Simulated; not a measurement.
# O6Ba2MoCo, RPBE +U: a self-consistent calculation at fixed positions

Program: an electronic-structure code (development build), plane waves with its own PAW datasets. The cell is a slab in vacuum. It was generated, and needn't be a real material.

## Input

Lengths are in Å, energies in eV and positions fractional. Keys for the starting density, mixing and convergence are left out.

```yaml
crystal:
  lattice:
    - [5.613939, 0.0, 0.0]
    - [2.753815, 5.0212, 0.0]
    - [0.0, 0.0, 15.504215]
  atoms:
    - { symbol: O, position: [0.311206, 0.269904, 0.044628] }
    - { symbol: O, position: [0.923067, 0.457202, 0.194912] }
    - { symbol: O, position: [0.978132, 0.929077, 0.196311] }
    - { symbol: O, position: [0.324265, 0.739648, 0.041826] }
    - { symbol: O, position: [0.442873, 0.95733, 0.194965] }
    - { symbol: O, position: [0.7728, 0.325616, 0.038232] }
    - { symbol: Ba, position: [0.471228, 0.401551, 0.189235] }
    - { symbol: Ba, position: [0.808354, 0.768758, 0.037222] }
    - { symbol: Mo, position: [0.809137, 0.782022, 0.273601], spin: 2.0 }
    - { symbol: Co, position: [0.096398, 0.141104, 0.128134], spin: 3.0 }
kpoints:
  mp_grid: { grid: [4, 4, 1], shift: [0.5, 0.5, 0.0] }
magnetization:
  spin_polarized: true
scf:
  occupations: { method: fermi_dirac }
hamiltonian:
  pseudopotentials: { kind: paw }
  xc: rpbe
  hubbard:
    projectors: all-electron-ortho-atomic
    sites: [{ species: Co, l: d, u_eff: 1.48 }]
basis:
  ecutwfc: 420
```

## Result

- Free energy: -25421.9620 eV per cell, -2542.1962 eV per atom (its zero depends on the PAW datasets)
- Energy extrapolated to zero smearing: -25421.8431 eV per cell
- Valence electrons: 87
- k-points at the start of the run: 8
- Spin: collinear
- Total spin moment of the cell: about 3.1 μB

Electrons near each atom are the smooth valence density's integral over a sphere (radii in Å: O 0.95, Ba 1.40, Mo 1.40, Co 1.39). The spheres may overlap, only waves up to 11 Å⁻¹ are summed, and the values aren't ionic charges. The spin moments are the program's own, from other spheres that don't overlap.

| Atom | Electrons | Spin moment, μB |
|---|---|---|
| O 1 | 5.41 | -0.53 |
| O 2 | 5.64 | 0.05 |
| O 3 | 5.65 | 0.04 |
| O 4 | 5.34 | -0.83 |
| O 5 | 5.57 | -0.01 |
| O 6 | 5.41 | -0.54 |
| Ba 7 | 7.44 | 0.01 |
| Ba 8 | 7.35 | 0.00 |
| Mo 9 | 12.55 | 1.23 |
| Co 10 | 16.74 | 2.01 |

Eigenvalues of the Hubbard occupation matrices (spin up; spin down):

- Co 10 3d: 0.85 0.90 0.97 0.98 0.99; 0.13 0.23 0.27 0.95 0.96

Long-wave Fourier components of the smooth valence density, as its integral over the cell times exp(-iG·r), in electrons:

| h k l | d, Å | Re | Im |
|---|---|---|---|
| 0 0 1 | 15.504 | 45.8 | -57.9 |
| 0 0 2 | 7.752 | -9.45 | -41.7 |
| 0 0 3 | 5.168 | -9.99 | -4.58 |
| 0 1 0 | 5.021 | 8.47 | -0.84 |
| 1 0 0 | 4.922 | 13.4 | 3.08 |
| 1 1 0 | 4.878 | -8.23 | -8.08 |
| 0 1 1 | 4.777 | 4.25 | -16.9 |
| 0 1 -1 | 4.777 | 1.84 | -0.69 |
| 1 0 1 | 4.691 | 9.58 | -17.1 |
| 1 0 -1 | 4.691 | 1.70 | 5.18 |
| 1 1 1 | 4.653 | -2.61 | -2.54 |
| 1 1 -1 | 4.653 | 6.13 | -18.3 |
| 0 1 2 | 4.214 | -19.5 | -14.3 |
| 0 1 -2 | 4.214 | 9.17 | -0.72 |

This state isn't known to be the ground state.
